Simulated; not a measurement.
# Mo4S8, revPBE: a self-consistent calculation at fixed positions

Program: an electronic-structure code (development build), plane waves with its own PAW datasets. The cell is a known structure type with other elements put in, then strained and with its atoms displaced. It was generated, and needn't be a real material.

## Input

Lengths are in Å, energies in eV and positions fractional. Keys for the starting density, mixing and convergence are left out.

```yaml
crystal:
  lattice:
    - [3.282662, 0.001121, 0.000678]
    - [-1.64036, 2.842229, 0.005888]
    - [0.004931, 0.052328, 23.814442]
  atoms:
    - { symbol: Mo, position: [0.969557, 0.973776, 0.247315] }
    - { symbol: Mo, position: [0.017595, 0.00649, 0.750112] }
    - { symbol: Mo, position: [0.997571, 0.999609, 0.000973] }
    - { symbol: Mo, position: [0.000411, 0.036486, 0.501679] }
    - { symbol: S, position: [0.709967, 0.355203, 0.182609] }
    - { symbol: S, position: [0.32373, 0.67121, 0.686923] }
    - { symbol: S, position: [0.655603, 0.328164, 0.316931] }
    - { symbol: S, position: [0.30778, 0.664519, 0.811522] }
    - { symbol: S, position: [0.329755, 0.625585, 0.061213] }
    - { symbol: S, position: [0.649382, 0.318941, 0.564964] }
    - { symbol: S, position: [0.313406, 0.670579, 0.430287] }
    - { symbol: S, position: [0.633568, 0.32132, 0.930416] }
kpoints:
  mp_grid: { grid: [6, 6, 1], shift: [0.0, 0.0, 0.0] }
magnetization:
  spin_polarized: false
scf:
  occupations: { method: fermi_dirac }
  lower_state_search: "off"
hamiltonian:
  pseudopotentials: { kind: paw }
  xc: revpbe
basis:
  ecutwfc: 420
```

## Result

- Free energy: -27087.8376 eV per cell, -2257.3198 eV per atom (its zero depends on the PAW datasets)
- Energy extrapolated to zero smearing: -27087.7985 eV per cell
- Valence electrons: 104
- k-points at the start of the run: 20
- Spin: not polarised

Electrons near each atom are the smooth valence density's integral over a sphere (radii in Å: Mo 1.40, S 1.32). The spheres may overlap, only waves up to 11 Å⁻¹ are summed, and the values aren't ionic charges.

| Atom | Electrons |
|---|---|
| Mo 1 | 12.68 |
| Mo 2 | 12.90 |
| Mo 3 | 12.76 |
| Mo 4 | 12.67 |
| S 5 | 5.43 |
| S 6 | 5.46 |
| S 7 | 5.30 |
| S 8 | 5.51 |
| S 9 | 5.55 |
| S 10 | 5.46 |
| S 11 | 5.28 |
| S 12 | 5.29 |

Long-wave Fourier components of the smooth valence density, as its integral over the cell times exp(-iG·r), in electrons:

| h k l | d, Å | Re | Im |
|---|---|---|---|
| 0 0 1 | 23.814 | 0.26 | 0.33 |
| 0 0 2 | 11.907 | -0.33 | -0.34 |
| 0 0 3 | 7.938 | -0.26 | -0.61 |
| 0 0 4 | 5.954 | 43.9 | -0.17 |
| 0 0 5 | 4.763 | 1.47 | 1.25 |
| 0 0 6 | 3.969 | -0.60 | -3.16 |
| 0 0 7 | 3.402 | -0.98 | -0.68 |
| 0 0 8 | 2.977 | 10.2 | -1.96 |
| 1 0 0 | 2.844 | 20.0 | -0.05 |
| 0 1 0 | 2.843 | 19.0 | -1.10 |
| 1 -1 0 | 2.842 | 19.2 | 1.15 |
| 1 0 1 | 2.825 | 6.96 | -0.13 |
| 0 1 1 | 2.824 | -3.01 | 2.07 |
| 1 0 -1 | 2.823 | -6.67 | 0.41 |

This state isn't known to be the ground state.
